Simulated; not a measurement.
# Ag3BO3, PBE: a self-consistent calculation at fixed positions

Program: an electronic-structure code (development build), plane waves with its own PAW datasets. The cell is strained, with displaced atoms. It was generated, and needn't be a real material.

## Input

Lengths are in Å, energies in eV and positions fractional. Keys for the starting density, mixing and convergence are left out.

```yaml
crystal:
  lattice:
    - [5.083967, 2.89455, 1.17715]
    - [-5.152626, 2.987456, 1.24294]
    - [0.046129, -5.82386, 1.062998]
  atoms:
    - { symbol: Ag, position: [0.503076, 0.48704, 0.0001] }
    - { symbol: Ag, position: [0.979859, 0.481383, 0.4837] }
    - { symbol: Ag, position: [0.492393, 0.981088, 0.497717] }
    - { symbol: B, position: [0.996689, 0.007613, 0.009144] }
    - { symbol: O, position: [0.861551, 0.141164, 0.005611] }
    - { symbol: O, position: [0.978102, 0.83753, 0.12668] }
    - { symbol: O, position: [0.176256, 0.036077, 0.903344] }
kpoints:
  mp_grid: { grid: [6, 6, 6], shift: [0.0, 0.0, 0.5] }
magnetization:
  spin_polarized: false
scf:
  occupations: { method: fermi_dirac, width: 0.0197 }
  lower_state_search: "off"
hamiltonian:
  pseudopotentials: { kind: paw }
  xc: pbe
basis:
  ecutwfc: 420
```

## Result

- Free energy: -24628.0333 eV per cell, -3518.2905 eV per atom (its zero depends on the PAW datasets)
- Energy extrapolated to zero smearing: -24628.0326 eV per cell
- Valence electrons: 78
- k-points at the start of the run: 108
- Spin: not polarised

Electrons near each atom are the smooth valence density's integral over a sphere (radii in Å: Ag 1.40, B 1.15, O 0.95). The spheres may overlap, only waves up to 11 Å⁻¹ are summed, and the values aren't ionic charges.

| Atom | Electrons |
|---|---|
| Ag 1 | 18.01 |
| Ag 2 | 17.94 |
| Ag 3 | 17.94 |
| B 4 | 4.67 |
| O 5 | 5.83 |
| O 6 | 5.71 |
| O 7 | 5.74 |

Long-wave Fourier components of the smooth valence density, as its integral over the cell times exp(-iG·r), in electrons:

| h k l | d, Å | Re | Im |
|---|---|---|---|
| 1 -1 0 | 5.117 | -8.24 | -3.57 |
| 0 1 -1 | 5.112 | -8.07 | -5.61 |
| 1 0 -1 | 5.034 | -8.29 | 3.86 |
| 0 1 0 | 3.273 | -1.97 | -1.83 |
| 1 0 0 | 3.242 | -2.31 | 1.36 |
| 0 0 1 | 3.199 | -0.14 | -2.45 |
| 1 -2 1 | 2.969 | -14.8 | 0.36 |
| 2 -1 -1 | 2.923 | -14.5 | 2.47 |
| 1 1 -2 | 2.920 | -14.6 | -1.85 |
| 1 1 -1 | 2.771 | 37.6 | 4.29 |
| 1 -1 -1 | 2.719 | 39.5 | -3.55 |
| 1 -1 1 | 2.707 | 38.8 | -1.65 |
| 2 -2 0 | 2.559 | 28.6 | -12.7 |
| 0 2 -2 | 2.556 | 29.4 | -5.31 |

This state isn't known to be the ground state.
